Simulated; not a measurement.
# Ta4Se8Si, PBE: a self-consistent calculation at fixed positions

Program: an electronic-structure code (development build), plane waves with its own PAW datasets. The cell is a known structure type with other elements put in, at an estimated volume. It was generated, and needn't be a real material.

## Input

Lengths are in Å, energies in eV and positions fractional. Keys for the starting density, mixing and convergence are left out.

```yaml
crystal:
  lattice:
    - [0.0, 5.036642, 5.036642]
    - [5.036642, 0.0, 5.036642]
    - [5.036642, 5.036642, 0.0]
  atoms:
    - { symbol: Ta, position: [0.603, 0.603, 0.603] }
    - { symbol: Ta, position: [0.191, 0.603, 0.603] }
    - { symbol: Ta, position: [0.603, 0.603, 0.191] }
    - { symbol: Ta, position: [0.603, 0.191, 0.603] }
    - { symbol: Se, position: [0.8655, 0.8655, 0.8655] }
    - { symbol: Se, position: [0.4035, 0.8655, 0.8655] }
    - { symbol: Se, position: [0.8655, 0.8655, 0.4035] }
    - { symbol: Se, position: [0.8655, 0.4035, 0.8655] }
    - { symbol: Se, position: [0.3621, 0.3621, 0.3621] }
    - { symbol: Se, position: [0.9137, 0.3621, 0.3621] }
    - { symbol: Se, position: [0.3621, 0.3621, 0.9137] }
    - { symbol: Se, position: [0.3621, 0.9137, 0.3621] }
    - { symbol: Si, position: [0.0, 0.0, 0.0] }
kpoints:
  mp_grid: { grid: [3, 3, 3], shift: [0.0, 0.0, 0.0] }
magnetization:
  spin_polarized: false
scf:
  occupations: { method: gaussian, width: 0.0599 }
  lower_state_search: "off"
hamiltonian:
  pseudopotentials: { kind: paw }
  xc: pbe
basis:
  ecutwfc: 420
```

## Result

- Free energy: -84124.8306 eV per cell, -6471.1408 eV per atom (its zero depends on the PAW datasets)
- Energy extrapolated to zero smearing: -84124.8235 eV per cell
- Valence electrons: 184
- k-points at the start of the run: 4
- Spin: not polarised

Electrons near each atom are the smooth valence density's integral over a sphere (radii in Å: Ta 1.40, Se 1.40, Si 1.40). The spheres may overlap, only waves up to 11 Å⁻¹ are summed, and the values aren't ionic charges.

| Atom | Electrons |
|---|---|
| Ta 1 | 11.51 |
| Ta 2 | 11.51 |
| Ta 3 | 11.51 |
| Ta 4 | 11.51 |
| Se 5 | 15.28 |
| Se 6 | 15.28 |
| Se 7 | 15.28 |
| Se 8 | 15.28 |
| Se 9 | 15.37 |
| Se 10 | 15.37 |
| Se 11 | 15.37 |
| Se 12 | 15.37 |
| Si 13 | 3.48 |

Long-wave Fourier components of the smooth valence density, as its integral over the cell times exp(-iG·r), in electrons:

| h k l | d, Å | Re | Im |
|---|---|---|---|
| 0 0 1 | 5.816 | -17.7 | 7.84 |
| 0 1 0 | 5.816 | -17.7 | 7.84 |
| 1 0 0 | 5.816 | -17.7 | 7.84 |
| 1 1 1 | 5.816 | -17.7 | -7.84 |
| 0 1 1 | 5.037 | -1.95 | 0.00 |
| 1 0 1 | 5.037 | -1.95 | 0.00 |
| 1 1 0 | 5.037 | -1.95 | 0.00 |
| 0 1 -1 | 3.561 | 5.71 | 0.00 |
| 1 0 -1 | 3.561 | 5.71 | 0.00 |
| 1 1 2 | 3.561 | 5.71 | 0.00 |
| 1 2 1 | 3.561 | 5.71 | 0.00 |
| 1 -1 0 | 3.561 | 5.71 | 0.00 |
| 2 1 1 | 3.561 | 5.71 | 0.00 |
| 0 1 2 | 3.037 | 7.02 | 9.86 |

This state isn't known to be the ground state.
